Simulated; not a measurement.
# AgO2Fe, r2SCAN: a self-consistent calculation at fixed positions

Program: an electronic-structure code (development build), plane waves with its own PAW datasets. The cell is strained, with displaced atoms. It was generated, and needn't be a real material.

## Input

Lengths are in Å, energies in eV and positions fractional. Keys for the starting density, mixing and convergence are left out.

```yaml
crystal:
  lattice:
    - [3.07545, -0.069173, -0.00177]
    - [-1.59763, 2.732223, -0.034004]
    - [-1.561302, 0.851652, 6.202132]
  atoms:
    - { symbol: Ag, position: [0.030258, 0.010375, 0.011016] }
    - { symbol: O, position: [0.149531, 0.865983, 0.330246] }
    - { symbol: O, position: [0.904016, 0.102813, 0.681169] }
    - { symbol: Fe, position: [0.417332, 0.460558, 0.494695] }
kpoints:
  mp_grid: { grid: [7, 7, 3], shift: [0.0, 0.0, 0.5] }
magnetization:
  spin_polarized: true
scf:
  occupations: { method: fermi_dirac, width: 0.0269 }
hamiltonian:
  pseudopotentials: { kind: paw }
  xc: r2scan
basis:
  ecutwfc: 500
```

## Result

- Free energy: -13225.8264 eV per cell, -3306.4566 eV per atom (its zero depends on the PAW datasets)
- Energy extrapolated to zero smearing: -13225.8264 eV per cell
- Valence electrons: 47
- k-points at the start of the run: 74
- Spin: collinear
- Total spin moment of the cell: about 5.0 μB

Electrons near each atom are the smooth valence density's integral over a sphere (radii in Å: Ag 1.40, O 0.95, Fe 1.40). The spheres may overlap, only waves up to 11 Å⁻¹ are summed, and the values aren't ionic charges. The spin moments are the program's own, from other spheres that don't overlap.

| Atom | Electrons | Spin moment, μB |
|---|---|---|
| Ag 1 | 18.22 | 0.05 |
| O 2 | 5.76 | 0.32 |
| O 3 | 5.69 | 0.35 |
| Fe 4 | 15.66 | 3.76 |

Long-wave Fourier components of the smooth valence density, as the integral over the cell of the density times exp(-iG·r), in electrons:

| h k l | d, Å | Re | Im |
|---|---|---|---|
| 0 0 1 | 6.211 | -2.47 | -1.45 |
| 0 0 2 | 3.106 | 18.8 | -0.66 |
| 1 -1 -1 | 2.690 | 8.37 | -4.77 |
| 0 1 0 | 2.677 | 7.42 | -2.70 |
| 1 -1 0 | 2.621 | 21.6 | 1.23 |
| 1 0 0 | 2.589 | 7.77 | -8.19 |
| 0 1 1 | 2.571 | 23.0 | 1.46 |
| 1 0 -1 | 2.531 | 22.1 | 3.09 |
| 0 1 -1 | 2.360 | 12.8 | 1.17 |
| 1 -1 -2 | 2.339 | 13.5 | 3.30 |
| 1 0 1 | 2.269 | 10.9 | 3.77 |
| 1 -1 1 | 2.211 | -5.33 | -2.72 |
| 1 0 -2 | 2.158 | -5.33 | -3.75 |
| 0 1 2 | 2.157 | -6.00 | -4.84 |

This state isn't known to be the ground state.
